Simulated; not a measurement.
# YIr3B2, PBE: a self-consistent calculation at fixed positions

Program: an electronic-structure code (development build), plane waves with its own PAW datasets. The cell is a known structure type with other elements put in, at an estimated volume. It was generated, and needn't be a real material.

## Input

Lengths are in Å, energies in eV and positions fractional. Keys for the starting density, mixing and convergence are left out.

```yaml
crystal:
  lattice:
    - [5.510669, 0.0, 0.0]
    - [-2.755335, 4.77238, 0.0]
    - [0.0, 0.0, 3.018583]
  atoms:
    - { symbol: "Y", position: [0.0, 0.0, 0.0] }
    - { symbol: Ir, position: [0.5, 0.0, 0.5] }
    - { symbol: Ir, position: [0.5, 0.5, 0.5] }
    - { symbol: Ir, position: [0.0, 0.5, 0.5] }
    - { symbol: B, position: [0.3333, 0.6667, 0.0] }
    - { symbol: B, position: [0.6666, 0.3333, 0.0] }
kpoints:
  mp_grid: { grid: [4, 4, 6], shift: [0.0, 0.0, 0.0] }
magnetization:
  spin_polarized: false
scf:
  occupations: { method: fermi_dirac, width: 0.0448 }
  lower_state_search: "off"
hamiltonian:
  pseudopotentials: { kind: paw }
  xc: pbe
basis:
  ecutwfc: 420
```

## Result

- Free energy: -39970.4109 eV per cell, -6661.7351 eV per atom (its zero depends on the PAW datasets)
- Energy extrapolated to zero smearing: -39970.4007 eV per cell
- Valence electrons: 68
- k-points at the start of the run: 28
- Spin: not polarised

Electrons near each atom are the smooth valence density's integral over a sphere (radii in Å: Y 1.40, Ir 1.40, B 1.15). The spheres may overlap, only waves up to 11 Å⁻¹ are summed, and the values aren't ionic charges.

| Atom | Electrons |
|---|---|
| Y 1 | 8.98 |
| Ir 2 | 16.37 |
| Ir 3 | 16.37 |
| Ir 4 | 16.37 |
| B 5 | 3.27 |
| B 6 | 3.27 |

Long-wave Fourier components of the smooth valence density, as its integral over the cell times exp(-iG·r), in electrons:

| h k l | d, Å | Re | Im |
|---|---|---|---|
| 0 1 0 | 4.772 | -7.89 | 0.00 |
| 1 0 0 | 4.772 | -7.89 | 0.00 |
| 1 -1 0 | 4.772 | -7.89 | 0.00 |
| 0 0 1 | 3.019 | -22.0 | 0.00 |
| 1 -2 0 | 2.755 | -2.22 | 0.00 |
| 1 1 0 | 2.755 | -2.22 | 0.00 |
| 2 -1 0 | 2.755 | -2.22 | 0.00 |
| 0 1 1 | 2.551 | 11.5 | 0.00 |
| 0 1 -1 | 2.551 | 11.5 | 0.00 |
| 1 0 1 | 2.551 | 11.5 | 0.00 |
| 1 0 -1 | 2.551 | 11.5 | 0.00 |
| 1 -1 1 | 2.551 | 11.5 | 0.00 |
| 1 -1 -1 | 2.551 | 11.5 | 0.00 |
| 0 2 0 | 2.386 | 25.6 | 0.00 |

This state isn't known to be the ground state.
